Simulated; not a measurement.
# P4Cd11TlGe6, r2SCAN: a self-consistent calculation at fixed positions

Program: an electronic-structure code (development build), plane waves with its own PAW datasets. The cell is a crystal's, with a point defect. It was generated, and needn't be a real material.

## Input

Lengths are in Å, energies in eV and positions fractional. Keys for the starting density, mixing and convergence are left out.

```yaml
crystal:
  lattice:
    - [3.740269, 6.639361, -0.113092]
    - [-4.09448, 6.843865, -0.169613]
    - [0.059983, -0.173216, 8.162248]
  atoms:
    - { symbol: P, position: [0.305791, 0.333621, 0.015964] }
    - { symbol: P, position: [0.33298, 0.334714, 0.514928] }
    - { symbol: P, position: [0.658403, 0.664537, 0.988753] }
    - { symbol: P, position: [0.668638, 0.647012, 0.509796] }
    - { symbol: Cd, position: [0.700483, 0.29103, 0.253745] }
    - { symbol: Cd, position: [0.738027, 0.274906, 0.759326] }
    - { symbol: Cd, position: [0.289162, 0.003356, 0.261131] }
    - { symbol: Cd, position: [0.283181, 0.010762, 0.758055] }
    - { symbol: Cd, position: [0.998459, 0.722149, 0.263136] }
    - { symbol: Tl, position: [0.990705, 0.720221, 0.746818] }
    - { symbol: Ge, position: [0.409391, 0.614672, 0.259014] }
    - { symbol: Ge, position: [0.387071, 0.600846, 0.727221] }
    - { symbol: Ge, position: [0.616299, 0.003123, 0.268447] }
    - { symbol: Ge, position: [0.604916, 0.007531, 0.765432] }
    - { symbol: Ge, position: [0.991819, 0.393433, 0.251925] }
    - { symbol: Ge, position: [0.995155, 0.388293, 0.757016] }
    - { symbol: Cd, position: [0.207331, 0.796671, 0.984417] }
    - { symbol: Cd, position: [0.191295, 0.781619, 0.47878] }
    - { symbol: Cd, position: [0.823529, 0.972922, 0.99183] }
    - { symbol: Cd, position: [0.811194, 0.982335, 0.50289] }
    - { symbol: Cd, position: [0.005271, 0.193909, 0.98839] }
    - { symbol: Cd, position: [0.006271, 0.18641, 0.499441] }
kpoints:
  mp_grid: { grid: [3, 3, 3], shift: [0.5, 0.0, 0.0] }
magnetization:
  spin_polarized: false
scf:
  occupations: { method: methfessel_paxton, width: 0.2143 }
  lower_state_search: "off"
hamiltonian:
  pseudopotentials: { kind: paw }
  xc: r2scan
basis:
  ecutwfc: 500
```

## Result

- Free energy: -131244.9760 eV per cell, -5965.6807 eV per atom (its zero depends on the PAW datasets)
- Energy extrapolated to zero smearing: -131244.9782 eV per cell
- Valence electrons: 337
- k-points at the start of the run: 14
- Spin: not polarised

Electrons near each atom are the smooth valence density's integral over a sphere (radii in Å: P 1.39, Cd 1.40, Tl 1.40, Ge 1.40). The spheres may overlap, only waves up to 11 Å⁻¹ are summed, and the values aren't ionic charges.

| Atom | Electrons |
|---|---|
| P 1 | 4.00 |
| P 2 | 4.03 |
| P 3 | 4.01 |
| P 4 | 4.02 |
| Cd 5 | 18.91 |
| Cd 6 | 18.98 |
| Cd 7 | 18.90 |
| Cd 8 | 18.94 |
| Cd 9 | 19.02 |
| Tl 10 | 11.62 |
| Ge 11 | 13.10 |
| Ge 12 | 12.98 |
| Ge 13 | 13.10 |
| Ge 14 | 13.12 |
| Ge 15 | 12.90 |
| Ge 16 | 13.08 |
| Cd 17 | 19.05 |
| Cd 18 | 19.29 |
| Cd 19 | 19.14 |
| Cd 20 | 19.22 |
| Cd 21 | 19.14 |
| Cd 22 | 19.05 |

Long-wave Fourier components of the smooth valence density, as its integral over the cell times exp(-iG·r), in electrons:

| h k l | d, Å | Re | Im |
|---|---|---|---|
| 0 0 1 | 8.156 | -3.92 | -4.58 |
| 0 1 0 | 6.924 | 59.4 | -3.06 |
| 1 1 0 | 6.730 | 58.1 | -5.15 |
| 1 0 0 | 6.618 | 54.6 | -0.02 |
| 0 1 -1 | 5.366 | -8.37 | -7.25 |
| 1 1 -1 | 5.301 | -10.1 | -5.97 |
| 0 1 1 | 5.195 | 12.9 | 0.49 |
| 1 0 -1 | 5.163 | 1.63 | 1.52 |
| 1 0 1 | 5.115 | 0.00 | -0.02 |
| 1 1 1 | 5.088 | 5.51 | -5.53 |
| 0 0 2 | 4.078 | -48.4 | 22.5 |
| 1 2 0 | 3.983 | -71.2 | 24.3 |
| 1 -1 0 | 3.913 | -53.3 | 19.8 |
| 2 1 0 | 3.808 | -60.2 | -17.1 |

This state isn't known to be the ground state.
